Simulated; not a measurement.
# FeF6Rb2K, PBE: a self-consistent calculation at fixed positions

Program: an electronic-structure code (development build), plane waves with its own PAW datasets. The cell is a slab in vacuum. It was generated, and needn't be a real material.

## Input

Lengths are in Å, energies in eV and positions fractional. Keys for the starting density, mixing and convergence are left out.

```yaml
crystal:
  lattice:
    - [6.418754, 0.0, 0.0]
    - [3.18095, 5.594198, 0.0]
    - [0.0, 0.0, 12.310928]
  atoms:
    - { symbol: Fe, position: [0.964259, 0.959837, 0.045463] }
    - { symbol: F, position: [0.114936, 0.101755, 0.138428] }
    - { symbol: F, position: [0.677131, 0.109398, 0.138865] }
    - { symbol: F, position: [0.486225, 0.494639, 0.375934] }
    - { symbol: F, position: [0.917157, 0.493667, 0.378621] }
    - { symbol: F, position: [0.114371, 0.660941, 0.132942] }
    - { symbol: F, position: [0.495839, 0.914238, 0.377356] }
    - { symbol: Rb, position: [0.966055, 0.961931, 0.363893] }
    - { symbol: Rb, position: [0.634269, 0.629702, 0.147524] }
    - { symbol: K, position: [0.293491, 0.297781, 0.256988] }
kpoints:
  mp_grid: { grid: [3, 3, 1], shift: [0.0, 0.5, 0.0] }
magnetization:
  spin_polarized: false
scf:
  occupations: { method: fermi_dirac }
  lower_state_search: "off"
hamiltonian:
  pseudopotentials: { kind: paw }
  xc: pbe
basis:
  ecutwfc: 420
```

## Result

- Free energy: -17402.5679 eV per cell, -1740.2568 eV per atom (its zero depends on the PAW datasets)
- Energy extrapolated to zero smearing: -17402.3252 eV per cell
- Valence electrons: 85
- k-points at the start of the run: 5
- Spin: not polarised

Electrons near each atom are the smooth valence density's integral over a sphere (radii in Å: Fe 1.40, F 0.96, Rb 1.40, K 1.40). The spheres may overlap, only waves up to 11 Å⁻¹ are summed, and the values aren't ionic charges.

| Atom | Electrons |
|---|---|
| Fe 1 | 15.33 |
| F 2 | 6.64 |
| F 3 | 6.64 |
| F 4 | 6.52 |
| F 5 | 6.53 |
| F 6 | 6.64 |
| F 7 | 6.52 |
| Rb 8 | 7.42 |
| Rb 9 | 7.42 |
| K 10 | 7.89 |

Long-wave Fourier components of the smooth valence density, as its integral over the cell times exp(-iG·r), in electrons:

| h k l | d, Å | Re | Im |
|---|---|---|---|
| 0 0 1 | 12.311 | 12.2 | -56.5 |
| 0 0 2 | 6.155 | -0.80 | -6.66 |
| 0 1 0 | 5.594 | 12.6 | 3.45 |
| 1 0 0 | 5.580 | 13.3 | 2.34 |
| 1 1 0 | 5.555 | 11.0 | 6.79 |
| 0 1 1 | 5.093 | 15.0 | -1.21 |
| 0 1 -1 | 5.093 | 16.6 | 4.78 |
| 1 0 1 | 5.082 | 14.9 | -1.80 |
| 1 0 -1 | 5.082 | 17.4 | 4.61 |
| 1 1 1 | 5.064 | 16.7 | 7.70 |
| 1 1 -1 | 5.064 | 10.7 | 10.4 |
| 0 1 2 | 4.140 | 11.0 | -3.03 |
| 0 1 -2 | 4.140 | 11.2 | 19.5 |
| 1 0 2 | 4.134 | 11.7 | -4.12 |

This state isn't known to be the ground state.
